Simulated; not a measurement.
# AgCrSe2, PBEsol: a self-consistent calculation at fixed positions

Program: an electronic-structure code (development build), plane waves with its own PAW datasets. The cell matches entry 9012117 of the Crystallography Open Database, at 1.047 times its volume per atom.

## Input

Lengths are in Å, energies in eV and positions fractional. Keys for the starting density, mixing and convergence are left out.

```yaml
crystal:
  lattice:
    - [1.868927, 3.237074, 0.0]
    - [-1.868927, 3.237074, 0.0]
    - [-1.868927, 1.079021, 7.179394]
  atoms:
    - { symbol: Ag, position: [0.1529, 0.6942, 0.4587] }
    - { symbol: Cr, position: [0.0, 0.0, 0.0] }
    - { symbol: Se, position: [0.2694, 0.4612, 0.8082] }
    - { symbol: Se, position: [0.7335, 0.533, 0.2005] }
kpoints:
  mp_grid: { grid: [6, 6, 3], shift: [0.0, 0.5, 0.5] }
magnetization:
  spin_polarized: false
scf:
  occupations: { method: fermi_dirac }
  lower_state_search: "off"
hamiltonian:
  pseudopotentials: { kind: paw }
  xc: pbesol
basis:
  ecutwfc: 420
```

## Result

- Free energy: -21719.7208 eV per cell, -5429.9302 eV per atom (its zero depends on the PAW datasets)
- Energy extrapolated to zero smearing: -21719.6039 eV per cell
- Valence electrons: 65
- k-points at the start of the run: 33
- Spin: not polarised

Electrons near each atom are the smooth valence density's integral over a sphere (radii in Å: Ag 1.40, Cr 1.40, Se 1.40). The spheres may overlap, only waves up to 11 Å⁻¹ are summed, and the values aren't ionic charges.

| Atom | Electrons |
|---|---|
| Ag 1 | 17.92 |
| Cr 2 | 13.22 |
| Se 3 | 15.07 |
| Se 4 | 15.05 |

Long-wave Fourier components of the smooth valence density, as its integral over the cell times exp(-iG·r), in electrons:

| h k l | d, Å | Re | Im |
|---|---|---|---|
| 0 0 1 | 7.179 | 5.74 | -4.74 |
| 0 0 2 | 3.590 | 3.85 | 8.01 |
| 1 1 0 | 3.201 | 14.7 | 10.8 |
| 0 1 1 | 3.201 | 14.7 | -10.8 |
| 1 0 0 | 3.201 | 14.7 | -10.8 |
| 0 1 0 | 3.100 | -16.5 | 11.7 |
| 1 0 -1 | 3.100 | -16.5 | 11.7 |
| 1 1 1 | 3.100 | -16.5 | -11.7 |
| 1 1 -1 | 2.774 | 18.2 | -7.00 |
| 0 1 2 | 2.774 | 18.2 | 7.00 |
| 1 0 1 | 2.774 | 18.2 | 7.00 |
| 0 1 -1 | 2.588 | -1.04 | -11.6 |
| 1 0 -2 | 2.588 | -1.04 | -11.6 |
| 1 1 2 | 2.588 | -1.04 | 11.6 |

This state isn't known to be the ground state.
